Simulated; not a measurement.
# Sr12Ga4N12, r2SCAN: a self-consistent calculation at fixed positions

Program: an electronic-structure code (development build), plane waves with its own PAW datasets. The cell is strained, with displaced atoms. It was generated, and needn't be a real material.

## Input

Lengths are in Å, energies in eV and positions fractional. Keys for the starting density, mixing and convergence are left out.

```yaml
crystal:
  lattice:
    - [7.520913, 0.111364, -0.010642]
    - [-3.664012, 6.715245, -0.126033]
    - [-0.015182, -0.216391, 10.463365]
  atoms:
    - { symbol: Sr, position: [0.354564, 0.278523, 0.125886] }
    - { symbol: Sr, position: [0.34891, 0.280379, 0.623922] }
    - { symbol: Sr, position: [0.077267, 0.353895, 0.378108] }
    - { symbol: Sr, position: [0.072714, 0.353073, 0.874352] }
    - { symbol: Sr, position: [0.718401, 0.068354, 0.114438] }
    - { symbol: Sr, position: [0.720699, 0.081308, 0.629748] }
    - { symbol: Sr, position: [0.64652, 0.713008, 0.373246] }
    - { symbol: Sr, position: [0.631364, 0.715947, 0.875632] }
    - { symbol: Sr, position: [0.938644, 0.651181, 0.119911] }
    - { symbol: Sr, position: [0.923725, 0.639725, 0.628961] }
    - { symbol: Sr, position: [0.29108, 0.92811, 0.37365] }
    - { symbol: Sr, position: [0.285934, 0.926045, 0.877242] }
    - { symbol: Ga, position: [0.338322, 0.677016, 0.122036] }
    - { symbol: Ga, position: [0.332694, 0.660732, 0.620831] }
    - { symbol: Ga, position: [0.664206, 0.329596, 0.377055] }
    - { symbol: Ga, position: [0.66439, 0.336596, 0.871543] }
    - { symbol: "N", position: [0.098532, 0.404831, 0.127349] }
    - { symbol: "N", position: [0.085423, 0.393445, 0.62438] }
    - { symbol: "N", position: [0.695136, 0.09392, 0.372821] }
    - { symbol: "N", position: [0.687876, 0.091534, 0.879722] }
    - { symbol: "N", position: [0.599977, 0.69245, 0.122444] }
    - { symbol: "N", position: [0.610623, 0.714068, 0.625333] }
    - { symbol: "N", position: [0.906393, 0.599843, 0.381483] }
    - { symbol: "N", position: [0.911964, 0.590546, 0.869997] }
    - { symbol: "N", position: [0.317539, 0.916872, 0.128009] }
    - { symbol: "N", position: [0.314801, 0.911724, 0.624156] }
    - { symbol: "N", position: [0.392213, 0.304159, 0.375121] }
    - { symbol: "N", position: [0.394498, 0.303421, 0.885352] }
kpoints:
  mp_grid: { grid: [3, 3, 2], shift: [0.5, 0.0, 0.5] }
magnetization:
  spin_polarized: false
scf:
  occupations: { method: fermi_dirac }
  lower_state_search: "off"
hamiltonian:
  pseudopotentials: { kind: paw }
  xc: r2scan
basis:
  ecutwfc: 500
```

## Result

- Free energy: -62461.3397 eV per cell, -2230.7621 eV per atom (its zero depends on the PAW datasets)
- Energy extrapolated to zero smearing: -62461.3379 eV per cell
- Valence electrons: 232
- k-points at the start of the run: 9
- Spin: not polarised

Electrons near each atom are the smooth valence density's integral over a sphere (radii in Å: Sr 1.40, Ga 1.40, N 1.02). The spheres may overlap, only waves up to 11 Å⁻¹ are summed, and the values aren't ionic charges.

| Atom | Electrons |
|---|---|
| Sr 1 | 8.16 |
| Sr 2 | 8.13 |
| Sr 3 | 8.15 |
| Sr 4 | 8.14 |
| Sr 5 | 8.14 |
| Sr 6 | 8.13 |
| Sr 7 | 8.14 |
| Sr 8 | 8.13 |
| Sr 9 | 8.12 |
| Sr 10 | 8.14 |
| Sr 11 | 8.12 |
| Sr 12 | 8.12 |
| Ga 13 | 12.76 |
| Ga 14 | 12.61 |
| Ga 15 | 12.66 |
| Ga 16 | 12.70 |
| N 17 | 4.73 |
| N 18 | 4.76 |
| N 19 | 4.76 |
| N 20 | 4.79 |
| N 21 | 4.79 |
| N 22 | 4.78 |
| N 23 | 4.73 |
| N 24 | 4.76 |
| N 25 | 4.81 |
| N 26 | 4.74 |
| N 27 | 4.78 |
| N 28 | 4.78 |

Long-wave Fourier components of the smooth valence density, as the integral over the cell of the density times exp(-iG·r), in electrons:

| h k l | d, Å | Re | Im |
|---|---|---|---|
| 0 0 1 | 10.457 | 0.61 | 0.81 |
| 0 1 0 | 6.765 | -26.2 | -0.80 |
| 1 0 0 | 6.654 | -28.6 | -0.94 |
| 1 -1 0 | 6.493 | -28.2 | 1.30 |
| 0 1 -1 | 5.786 | 0.51 | 2.53 |
| 1 0 -1 | 5.669 | 0.34 | -1.47 |
| 0 1 1 | 5.579 | 2.11 | -0.05 |
| 1 0 1 | 5.560 | -2.69 | 0.57 |
| 1 -1 1 | 5.560 | -1.18 | -0.62 |
| 1 -1 -1 | 5.473 | 0.00 | 0.98 |
| 0 0 2 | 5.229 | 2.43 | 0.03 |
| 0 1 -2 | 4.219 | -36.5 | 1.48 |
| 1 0 -2 | 4.155 | 34.2 | 0.23 |
| 1 -1 2 | 4.107 | 35.3 | 1.27 |

This state isn't known to be the ground state.
